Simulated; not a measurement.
# F6PtSn, PBE: a self-consistent calculation at fixed positions

Program: an electronic-structure code (development build), plane waves with its own PAW datasets. The cell is disordered. It was generated, and needn't be a real material.

## Input

Lengths are in Å, energies in eV and positions fractional. Keys for the starting density, mixing and convergence are left out.

```yaml
crystal:
  lattice:
    - [4.220804, 0.444959, -0.257412]
    - [0.922703, 5.196231, -0.132873]
    - [0.352258, 0.137628, 5.28255]
  atoms:
    - { symbol: F, position: [0.703244, 0.481273, 0.508517] }
    - { symbol: F, position: [0.549929, 0.03885, 0.985802] }
    - { symbol: F, position: [0.453506, 0.748893, 0.80091] }
    - { symbol: F, position: [0.700397, 0.203503, 0.269397] }
    - { symbol: F, position: [0.634425, 0.139148, 0.634116] }
    - { symbol: F, position: [0.179083, 0.217235, 0.4909] }
    - { symbol: Pt, position: [0.003911, 0.409906, 0.933069] }
    - { symbol: Sn, position: [0.11147, 0.753434, 0.394716] }
kpoints:
  mp_grid: { grid: [5, 4, 4], shift: [0.0, 0.5, 0.0] }
magnetization:
  spin_polarized: false
scf:
  occupations: { method: gaussian, width: 0.073 }
  lower_state_search: "off"
hamiltonian:
  pseudopotentials: { kind: paw }
  xc: pbe
basis:
  ecutwfc: 420
```

## Result

- Free energy: -23381.2376 eV per cell, -2922.6547 eV per atom (its zero depends on the PAW datasets)
- Energy extrapolated to zero smearing: -23381.2175 eV per cell
- Valence electrons: 74
- k-points at the start of the run: 40
- Spin: not polarised

Electrons near each atom are the smooth valence density's integral over a sphere (radii in Å: F 0.96, Pt 1.40, Sn 1.40). The spheres may overlap, only waves up to 11 Å⁻¹ are summed, and the values aren't ionic charges.

| Atom | Electrons |
|---|---|
| F 1 | 6.56 |
| F 2 | 6.46 |
| F 3 | 6.52 |
| F 4 | 6.49 |
| F 5 | 6.48 |
| F 6 | 6.55 |
| Pt 7 | 16.28 |
| Sn 8 | 11.71 |

Long-wave Fourier components of the smooth valence density, as its integral over the cell times exp(-iG·r), in electrons:

| h k l | d, Å | Re | Im |
|---|---|---|---|
| 0 0 1 | 5.296 | -4.68 | 4.40 |
| 0 1 0 | 5.071 | -5.17 | -10.2 |
| 1 0 0 | 4.084 | 4.27 | 4.05 |
| 1 1 0 | 3.727 | -4.61 | -1.91 |
| 0 1 1 | 3.681 | -1.85 | -5.97 |
| 0 1 -1 | 3.644 | -2.67 | 0.39 |
| 1 0 1 | 3.242 | -0.01 | -4.70 |
| 1 0 -1 | 3.226 | 0.62 | 7.80 |
| 1 1 1 | 3.066 | -5.85 | -13.8 |
| 1 1 -1 | 3.030 | -25.5 | 5.06 |
| 1 -1 0 | 2.821 | -24.2 | 0.99 |
| 0 0 2 | 2.648 | 13.6 | 14.2 |
| 0 2 0 | 2.535 | -8.19 | -2.18 |
| 1 -1 -1 | 2.492 | -1.02 | 15.3 |

This state isn't known to be the ground state.
